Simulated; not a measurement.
# Pd4O8Mg2, a composed functional: a self-consistent calculation at fixed positions

Program: an electronic-structure code (development build), plane waves with its own PAW datasets. The cell is a known structure type with other elements put in, then strained and with its atoms displaced. It was generated, and needn't be a real material.

## Input

Lengths are in Å, energies in eV and positions fractional. Keys for the starting density, mixing and convergence are left out.

```yaml
crystal:
  lattice:
    - [-0.033963, 4.31434, 4.333972]
    - [4.246244, -0.035324, 4.335333]
    - [4.211821, 4.281277, -0.0009]
  atoms:
    - { symbol: Pd, position: [0.634181, 0.60648, 0.62937] }
    - { symbol: Pd, position: [0.137037, 0.612676, 0.616887] }
    - { symbol: Pd, position: [0.618667, 0.626271, 0.127431] }
    - { symbol: Pd, position: [0.619777, 0.135372, 0.626256] }
    - { symbol: O, position: [0.398969, 0.376343, 0.363693] }
    - { symbol: O, position: [0.371251, 0.871904, 0.877446] }
    - { symbol: O, position: [0.394001, 0.379416, 0.846188] }
    - { symbol: O, position: [0.875178, 0.379108, 0.880627] }
    - { symbol: O, position: [0.837657, 0.386817, 0.388353] }
    - { symbol: O, position: [0.859601, 0.88403, 0.861642] }
    - { symbol: O, position: [0.375267, 0.868997, 0.364218] }
    - { symbol: O, position: [0.865935, 0.884521, 0.376897] }
    - { symbol: Mg, position: [0.989583, 0.99928, 0.002791] }
    - { symbol: Mg, position: [0.225486, 0.257571, 0.2518] }
kpoints:
  mp_grid: { grid: [4, 4, 4], shift: [0.0, 0.5, 0.5] }
magnetization:
  spin_polarized: false
scf:
  occupations: { method: fermi_dirac }
  lower_state_search: "off"
hamiltonian:
  pseudopotentials: { kind: paw }
  xc: { exchange: { slater: 0.68, pbe: 0.32 }, correlation: lda }
basis:
  ecutwfc: 420
```

## Result

- Free energy: -35919.4241 eV per cell, -2565.6732 eV per atom (its zero depends on the PAW datasets)
- Energy extrapolated to zero smearing: -35919.2073 eV per cell
- Valence electrons: 140
- k-points at the start of the run: 32
- Spin: not polarised

Electrons near each atom are the smooth valence density's integral over a sphere (radii in Å: Pd 1.40, O 0.95, Mg 1.40). The spheres may overlap, only waves up to 11 Å⁻¹ are summed, and the values aren't ionic charges.

| Atom | Electrons |
|---|---|
| Pd 1 | 17.54 |
| Pd 2 | 17.39 |
| Pd 3 | 17.58 |
| Pd 4 | 17.65 |
| O 5 | 5.65 |
| O 6 | 5.59 |
| O 7 | 5.68 |
| O 8 | 5.63 |
| O 9 | 5.71 |
| O 10 | 5.62 |
| O 11 | 5.61 |
| O 12 | 5.61 |
| Mg 13 | 10.35 |
| Mg 14 | 9.77 |

Long-wave Fourier components of the smooth valence density, as its integral over the cell times exp(-iG·r), in electrons:

| h k l | d, Å | Re | Im |
|---|---|---|---|
| 0 1 0 | 4.991 | -15.9 | 10.5 |
| 1 0 0 | 4.989 | -14.9 | 14.8 |
| 0 0 1 | 4.937 | -13.8 | 12.9 |
| 1 1 1 | 4.936 | -15.2 | -14.2 |
| 1 1 0 | 4.335 | 4.29 | -0.33 |
| 1 0 1 | 4.315 | -0.03 | -0.70 |
| 0 1 1 | 4.246 | 5.44 | 0.39 |
| 0 1 -1 | 3.059 | 14.3 | 2.94 |
| 2 1 1 | 3.058 | 14.3 | 2.17 |
| 1 -1 0 | 3.051 | 14.2 | -0.14 |
| 1 2 1 | 3.033 | 14.4 | 1.68 |
| 1 0 -1 | 3.033 | 14.5 | 1.06 |
| 1 1 2 | 3.002 | 14.2 | 0.08 |
| 1 2 0 | 2.612 | 20.0 | 21.3 |

This state isn't known to be the ground state.
